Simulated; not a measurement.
# Ge2Gd2, PBE: a self-consistent calculation at fixed positions

Program: an electronic-structure code (development build), plane waves with its own PAW datasets. The cell is a known structure type with other elements put in, at an estimated volume. It was generated, and needn't be a real material.

## Input

Lengths are in Å, energies in eV and positions fractional. Keys for the starting density, mixing and convergence are left out.

```yaml
crystal:
  lattice:
    - [4.464618, 0.0, 0.0]
    - [2.232309, -5.537364, 0.0]
    - [0.0, 0.0, -4.055478]
  atoms:
    - { symbol: Ge, position: [0.0745, 0.851, 0.75] }
    - { symbol: Ge, position: [0.9255, 0.149, 0.25] }
    - { symbol: Gd, position: [0.359, 0.282, 0.75] }
    - { symbol: Gd, position: [0.641, 0.718, 0.25] }
kpoints:
  mp_grid: { grid: [4, 3, 5], shift: [0.0, 0.5, 0.0] }
magnetization:
  spin_polarized: false
scf:
  occupations: { method: fermi_dirac }
  lower_state_search: "off"
hamiltonian:
  pseudopotentials: { kind: paw }
  xc: pbe
basis:
  ecutwfc: 420
```

## Result

- Free energy: -27243.6332 eV per cell, -6810.9083 eV per atom (its zero depends on the PAW datasets)
- Energy extrapolated to zero smearing: -27242.7709 eV per cell
- Valence electrons: 64
- k-points at the start of the run: 21
- Spin: not polarised

Electrons near each atom are the smooth valence density's integral over a sphere (radii in Å: Ge 1.40, Gd 1.40). The spheres may overlap, only waves up to 11 Å⁻¹ are summed, and the values aren't ionic charges.

| Atom | Electrons |
|---|---|
| Ge 1 | 13.01 |
| Ge 2 | 13.01 |
| Gd 3 | 15.83 |
| Gd 4 | 15.83 |

Long-wave Fourier components of the smooth valence density, as its integral over the cell times exp(-iG·r), in electrons:

| h k l | d, Å | Re | Im |
|---|---|---|---|
| 0 1 0 | 5.537 | 8.72 | 0.00 |
| 1 0 0 | 4.141 | 3.53 | 0.00 |
| 1 1 0 | 4.141 | 3.53 | 0.00 |
| 0 1 1 | 3.272 | 5.61 | 0.00 |
| 0 1 -1 | 3.272 | -5.61 | 0.00 |
| 1 0 1 | 2.897 | 24.4 | 0.00 |
| 1 0 -1 | 2.897 | -24.4 | 0.00 |
| 1 1 1 | 2.897 | -24.4 | 0.00 |
| 1 1 -1 | 2.897 | 24.4 | 0.00 |
| 1 2 0 | 2.845 | 20.8 | 0.00 |
| 1 -1 0 | 2.845 | 20.8 | 0.00 |
| 0 2 0 | 2.769 | -23.7 | 0.00 |
| 1 2 1 | 2.329 | -23.7 | 0.00 |
| 1 2 -1 | 2.329 | 23.7 | 0.00 |

This state isn't known to be the ground state.
